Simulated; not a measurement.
# RbErS2, RPBE: a self-consistent calculation at fixed positions

Program: an electronic-structure code (development build), plane waves with its own PAW datasets. The cell is a known structure type with other elements put in, then strained and with its atoms displaced. It was generated, and needn't be a real material.

## Input

Lengths are in Å, energies in eV and positions fractional. Keys for the starting density, mixing and convergence are left out.

```yaml
crystal:
  lattice:
    - [4.168017, 0.000741, 0.00046]
    - [-2.083366, 3.608352, -0.00103]
    - [-2.082958, 1.200857, 7.57874]
  atoms:
    - { symbol: Rb, position: [0.032728, 0.02603, 0.016212] }
    - { symbol: Er, position: [0.478366, 0.536547, 0.502384] }
    - { symbol: S, position: [0.233287, 0.745835, 0.715439] }
    - { symbol: S, position: [0.776372, 0.211658, 0.302295] }
kpoints:
  mp_grid: { grid: [5, 5, 3], shift: [0.5, 0.5, 0.5] }
magnetization:
  spin_polarized: false
scf:
  occupations: { method: fermi_dirac, width: 0.0138 }
  lower_state_search: "off"
hamiltonian:
  pseudopotentials: { kind: paw }
  xc: rpbe
basis:
  ecutwfc: 420
```

## Result

- Free energy: -17188.7425 eV per cell, -4297.1856 eV per atom (its zero depends on the PAW datasets)
- Energy extrapolated to zero smearing: -17188.7279 eV per cell
- Valence electrons: 43
- k-points at the start of the run: 38
- Spin: not polarised

Electrons near each atom are the smooth valence density's integral over a sphere (radii in Å: Rb 1.40, Er 1.40, S 1.32). The spheres may overlap, only waves up to 11 Å⁻¹ are summed, and the values aren't ionic charges.

| Atom | Electrons |
|---|---|
| Rb 1 | 7.50 |
| Er 2 | 19.87 |
| S 3 | 5.30 |
| S 4 | 5.35 |

Long-wave Fourier components of the smooth valence density, as its integral over the cell times exp(-iG·r), in electrons:

| h k l | d, Å | Re | Im |
|---|---|---|---|
| 0 0 1 | 7.579 | -15.4 | -0.31 |
| 0 0 2 | 3.790 | 15.3 | -0.86 |
| 1 0 0 | 3.565 | -9.89 | -3.22 |
| 0 1 0 | 3.564 | -9.76 | 2.91 |
| 1 -1 -1 | 3.564 | -9.52 | -5.69 |
| 1 0 -1 | 3.441 | 13.8 | 1.69 |
| 1 -1 0 | 3.440 | 13.2 | 6.50 |
| 0 1 1 | 3.439 | 13.4 | -5.62 |
| 1 0 1 | 3.047 | 23.7 | 0.04 |
| 0 1 -1 | 3.047 | 23.6 | -2.40 |
| 1 -1 -2 | 3.046 | 23.0 | 6.03 |
| 1 0 -2 | 2.827 | -7.98 | -2.18 |
| 1 -1 1 | 2.827 | -6.99 | -5.91 |
| 0 1 2 | 2.826 | -7.85 | 2.28 |

This state isn't known to be the ground state.
